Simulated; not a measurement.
# Tl3Lu, a composed functional: a self-consistent calculation at fixed positions

Program: an electronic-structure code (development build), plane waves with its own PAW datasets. The cell matches entry 1538927 of the Crystallography Open Database, at 0.995 times its volume per atom.

## Input

Lengths are in Å, energies in eV and positions fractional. Keys for the starting density, mixing and convergence are left out.

```yaml
crystal:
  lattice:
    - [4.64558757, 0.0, 0.0]
    - [0.0, 4.64558757, 0.0]
    - [0.0, 0.0, 4.64558757]
  atoms:
    - { symbol: Tl, position: [0.0, 0.5, 0.5] }
    - { symbol: Tl, position: [0.5, 0.0, 0.5] }
    - { symbol: Tl, position: [0.5, 0.5, 0.0] }
    - { symbol: Lu, position: [0.0, 0.0, 0.0] }
kpoints:
  mp_grid: { grid: [4, 4, 4], shift: [0.5, 0.5, 0.5] }
magnetization:
  spin_polarized: false
scf:
  occupations: { method: fermi_dirac, width: 0.0922 }
  lower_state_search: "off"
hamiltonian:
  pseudopotentials: { kind: paw }
  xc: { exchange: rpw86, correlation: lyp }
basis:
  ecutwfc: 420
```

## Result

- Free energy: -49326.1681 eV per cell, -12331.5420 eV per atom (its zero depends on the PAW datasets)
- Energy extrapolated to zero smearing: -49326.1214 eV per cell
- Valence electrons: 64
- k-points at the start of the run: 4
- Spin: not polarised

Electrons near each atom are the smooth valence density's integral over a sphere (radii in Å: Tl 1.40, Lu 1.40). The spheres may overlap, only waves up to 11 Å⁻¹ are summed, and the values aren't ionic charges.

| Atom | Electrons |
|---|---|
| Tl 1 | 11.40 |
| Tl 2 | 11.40 |
| Tl 3 | 11.40 |
| Lu 4 | 22.86 |

Long-wave Fourier components of the smooth valence density, as its integral over the cell times exp(-iG·r), in electrons:

| h k l | d, Å | Re | Im |
|---|---|---|---|
| 0 0 1 | 4.646 | 11.1 | 0.00 |
| 0 1 0 | 4.646 | 11.1 | 0.00 |
| 1 0 0 | 4.646 | 11.1 | 0.00 |
| 0 1 1 | 3.285 | 10.3 | 0.00 |
| 0 1 -1 | 3.285 | 10.3 | 0.00 |
| 1 0 1 | 3.285 | 10.3 | 0.00 |
| 1 0 -1 | 3.285 | 10.3 | 0.00 |
| 1 1 0 | 3.285 | 10.3 | 0.00 |
| 1 -1 0 | 3.285 | 10.3 | 0.00 |
| 1 1 1 | 2.682 | 34.1 | 0.00 |
| 1 1 -1 | 2.682 | 34.1 | 0.00 |
| 1 -1 1 | 2.682 | 34.1 | 0.00 |
| 1 -1 -1 | 2.682 | 34.1 | 0.00 |
| 0 0 2 | 2.323 | 29.1 | 0.00 |

This state isn't known to be the ground state.
